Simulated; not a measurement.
# NbAlF5, RPBE with spin-orbit coupling: a self-consistent calculation at fixed positions

Program: an electronic-structure code (development build), plane waves with its own PAW datasets. The cell is a known structure type with other elements put in, at an estimated volume. It was generated, and needn't be a real material.

## Input

Lengths are in Å, energies in eV and positions fractional. Keys for the starting density, mixing and convergence are left out.

```yaml
crystal:
  lattice:
    - [0.0, 0.0, 3.598135]
    - [3.690551, -3.109142, 1.799068]
    - [3.690551, 3.109142, -1.799068]
  atoms:
    - { symbol: Nb, position: [0.0, 0.0, 0.0], spin: 1, spin_axis: [-0.37625, 0.89918, -0.22342] }
    - { symbol: Al, position: [0.0, 0.5, 0.5] }
    - { symbol: F, position: [0.0, 0.74, 0.74] }
    - { symbol: F, position: [0.0, 0.26, 0.26] }
    - { symbol: F, position: [0.5, 0.5, 0.5] }
    - { symbol: F, position: [0.71, 0.79, 0.21] }
    - { symbol: F, position: [0.29, 0.21, 0.79] }
kpoints:
  mp_grid: { grid: [6, 4, 4], shift: [0.0, 0.5, 0.5] }
magnetization:
  noncollinear: true
  spin_orbit: true
scf:
  occupations: { method: fermi_dirac }
hamiltonian:
  pseudopotentials: { kind: paw_fr }
  xc: rpbe
basis:
  ecutwfc: 420
```

## Result

- Free energy: -9156.7317 eV per cell, -1308.1045 eV per atom (its zero depends on the PAW datasets)
- Energy extrapolated to zero smearing: -9156.7291 eV per cell
- Valence electrons: 51
- k-points at the start of the run: 48
- Spin: spinor wavefunctions
- Total spin moment of the cell: about (0.0, 3.0, 0.0) μB

Electrons near each atom are the smooth valence density's integral over a sphere (radii in Å: Nb 1.40, Al 1.40, F 0.96). The spheres may overlap, only waves up to 11 Å⁻¹ are summed, and the values aren't ionic charges. The spin moments are the program's own, under a smooth weight round each atom that overlaps its neighbours', so an atom can show some of a neighbour's spin and they needn't add up to the total.

| Atom | Electrons | Spin moment (x, y, z), μB |
|---|---|---|
| Nb 1 | 11.85 | -0.01, 1.81, 0.00 |
| Al 2 | 4.91 | 0.00, 0.03, 0.00 |
| F 3 | 6.88 | 0.00, 0.26, 0.00 |
| F 4 | 6.88 | 0.00, 0.26, 0.00 |
| F 5 | 6.85 | 0.00, 0.04, 0.00 |
| F 6 | 6.82 | 0.00, 0.19, 0.00 |
| F 7 | 6.82 | 0.00, 0.19, 0.00 |

Long-wave Fourier components of the smooth valence density, as its integral over the cell times exp(-iG·r), in electrons:

| h k l | d, Å | Re | Im |
|---|---|---|---|
| 0 0 1 | 4.756 | 4.36 | 0.00 |
| 0 1 0 | 4.756 | 4.36 | 0.00 |
| 0 1 1 | 3.691 | 15.0 | 0.00 |
| 1 0 -1 | 3.234 | 0.61 | 0.00 |
| 1 1 0 | 3.234 | 0.61 | 0.00 |
| 1 1 -1 | 3.114 | 10.5 | 0.00 |
| 1 0 0 | 3.114 | 10.5 | 0.00 |
| 0 1 -1 | 3.109 | 14.6 | 0.00 |
| 1 0 -2 | 2.380 | -11.2 | 0.00 |
| 1 2 0 | 2.380 | -11.2 | 0.00 |
| 1 1 1 | 2.380 | -11.2 | 0.00 |
| 1 -1 -1 | 2.380 | -11.2 | 0.00 |
| 0 0 2 | 2.378 | -7.71 | 0.00 |
| 0 2 0 | 2.378 | -7.71 | 0.00 |

This state isn't known to be the ground state.
